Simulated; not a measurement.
# GeV4Se8, LDA: a self-consistent calculation at fixed positions

Program: an electronic-structure code (development build), plane waves with its own PAW datasets. The cell is a known structure type with other elements put in, at an estimated volume. It was generated, and needn't be a real material.

## Input

Lengths are in Å, energies in eV and positions fractional. Keys for the starting density, mixing and convergence are left out.

```yaml
crystal:
  lattice:
    - [0.0, 5.02025746, 5.02025746]
    - [5.02025746, 0.0, 5.02025746]
    - [5.02025746, 5.02025746, 0.0]
  atoms:
    - { symbol: Ge, position: [0.0, 0.0, 0.0] }
    - { symbol: V, position: [0.6034, 0.6034, 0.6034] }
    - { symbol: V, position: [0.1898, 0.6034, 0.6034] }
    - { symbol: V, position: [0.6034, 0.6034, 0.1898] }
    - { symbol: V, position: [0.6034, 0.1898, 0.6034] }
    - { symbol: Se, position: [0.3678, 0.3678, 0.3678] }
    - { symbol: Se, position: [0.8966, 0.3678, 0.3678] }
    - { symbol: Se, position: [0.3678, 0.3678, 0.8966] }
    - { symbol: Se, position: [0.3678, 0.8966, 0.3678] }
    - { symbol: Se, position: [0.8637, 0.8637, 0.8637] }
    - { symbol: Se, position: [0.4089, 0.8637, 0.8637] }
    - { symbol: Se, position: [0.8637, 0.8637, 0.4089] }
    - { symbol: Se, position: [0.8637, 0.4089, 0.8637] }
kpoints:
  mp_grid: { grid: [3, 3, 3], shift: [0.0, 0.0, 0.0] }
magnetization:
  spin_polarized: false
scf:
  occupations: { method: fermi_dirac }
  lower_state_search: "off"
hamiltonian:
  pseudopotentials: { kind: paw }
  xc: lda
basis:
  ecutwfc: 420
```

## Result

- Free energy: -58732.4354 eV per cell, -4517.8796 eV per atom (its zero depends on the PAW datasets)
- Energy extrapolated to zero smearing: -58732.2505 eV per cell
- Valence electrons: 194
- k-points at the start of the run: 4
- Spin: not polarised

Electrons near each atom are the smooth valence density's integral over a sphere (radii in Å: Ge 1.40, V 1.40, Se 1.40). The spheres may overlap, only waves up to 11 Å⁻¹ are summed, and the values aren't ionic charges.

| Atom | Electrons |
|---|---|
| Ge 1 | 13.17 |
| V 2 | 12.42 |
| V 3 | 12.42 |
| V 4 | 12.42 |
| V 5 | 12.42 |
| Se 6 | 15.22 |
| Se 7 | 15.22 |
| Se 8 | 15.22 |
| Se 9 | 15.22 |
| Se 10 | 15.13 |
| Se 11 | 15.13 |
| Se 12 | 15.13 |
| Se 13 | 15.13 |

Long-wave Fourier components of the smooth valence density, as its integral over the cell times exp(-iG·r), in electrons:

| h k l | d, Å | Re | Im |
|---|---|---|---|
| 0 0 1 | 5.797 | -12.1 | 11.6 |
| 0 1 0 | 5.797 | -12.1 | 11.6 |
| 1 0 0 | 5.797 | -12.1 | 11.6 |
| 1 1 1 | 5.797 | -12.1 | -11.6 |
| 0 1 1 | 5.020 | 10.9 | 0.00 |
| 1 0 1 | 5.020 | 10.9 | 0.00 |
| 1 1 0 | 5.020 | 10.9 | 0.00 |
| 0 1 -1 | 3.550 | 14.4 | 0.00 |
| 1 0 -1 | 3.550 | 14.4 | 0.00 |
| 1 1 2 | 3.550 | 14.4 | 0.00 |
| 1 2 1 | 3.550 | 14.4 | 0.00 |
| 1 -1 0 | 3.550 | 14.4 | 0.00 |
| 2 1 1 | 3.550 | 14.4 | 0.00 |
| 0 1 2 | 3.027 | 17.5 | 10.5 |

This state isn't known to be the ground state.
